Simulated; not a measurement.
# As2Na6, r2SCAN with spin-orbit coupling: a self-consistent calculation at fixed positions

Program: an electronic-structure code (development build), plane waves with its own PAW datasets. The cell is a known structure type with other elements put in, at an estimated volume. It was generated, and needn't be a real material.

## Input

Lengths are in Å, energies in eV and positions fractional. Keys for the starting density, mixing and convergence are left out.

```yaml
crystal:
  lattice:
    - [5.114774, 0.0, 0.0]
    - [-2.557387, 4.429528, 0.0]
    - [0.0, 0.0, 9.035073]
  atoms:
    - { symbol: As, position: [0.3333, 0.6667, 0.25] }
    - { symbol: As, position: [0.6666, 0.3333, 0.75] }
    - { symbol: Na, position: [0.0, 0.0, 0.25] }
    - { symbol: Na, position: [0.0, 0.0, 0.75] }
    - { symbol: Na, position: [0.3333, 0.6667, 0.583] }
    - { symbol: Na, position: [0.6666, 0.3333, 0.083] }
    - { symbol: Na, position: [0.3333, 0.6667, 0.917] }
    - { symbol: Na, position: [0.6667, 0.3334, 0.417] }
kpoints:
  mp_grid: { grid: [4, 4, 2], shift: [0.0, 0.0, 0.0] }
magnetization:
  noncollinear: true
  spin_orbit: true
scf:
  occupations: { method: fermi_dirac }
hamiltonian:
  pseudopotentials: { kind: paw_fr }
  xc: r2scan
basis:
  ecutwfc: 500
```

## Result

- Free energy: -18658.8037 eV per cell, -2332.3505 eV per atom (its zero depends on the PAW datasets)
- Energy extrapolated to zero smearing: -18658.7998 eV per cell
- Valence electrons: 84
- k-points at the start of the run: 20
- Spin: spinor wavefunctions, with every site's spin moment under 0.01 μB

Electrons near each atom are the smooth valence density's integral over a sphere (radii in Å: As 1.40, Na 1.40). The spheres may overlap, only waves up to 11 Å⁻¹ are summed, and the values aren't ionic charges.

| Atom | Electrons |
|---|---|
| As 1 | 13.99 |
| As 2 | 13.99 |
| Na 3 | 8.30 |
| Na 4 | 8.30 |
| Na 5 | 8.25 |
| Na 6 | 8.25 |
| Na 7 | 8.25 |
| Na 8 | 8.25 |

Long-wave Fourier components of the smooth valence density, as its integral over the cell times exp(-iG·r), in electrons:

| h k l | d, Å | Re | Im |
|---|---|---|---|
| 0 0 2 | 4.518 | -25.3 | 0.00 |
| 0 1 0 | 4.429 | -12.6 | 0.00 |
| 1 0 0 | 4.429 | -12.6 | -0.01 |
| 1 -1 0 | 4.429 | -12.6 | -0.01 |
| 0 1 1 | 3.977 | 8.07 | 0.00 |
| 0 1 -1 | 3.977 | -8.06 | 0.00 |
| 1 0 1 | 3.977 | -8.06 | -0.01 |
| 1 0 -1 | 3.977 | 8.06 | 0.00 |
| 1 -1 1 | 3.977 | 8.06 | 0.00 |
| 1 -1 -1 | 3.977 | -8.06 | 0.00 |
| 0 1 2 | 3.163 | -10.1 | 0.00 |
| 0 1 -2 | 3.163 | -10.1 | 0.00 |
| 1 0 2 | 3.163 | -10.1 | 0.01 |
| 1 0 -2 | 3.163 | -10.1 | 0.00 |

This state isn't known to be the ground state.
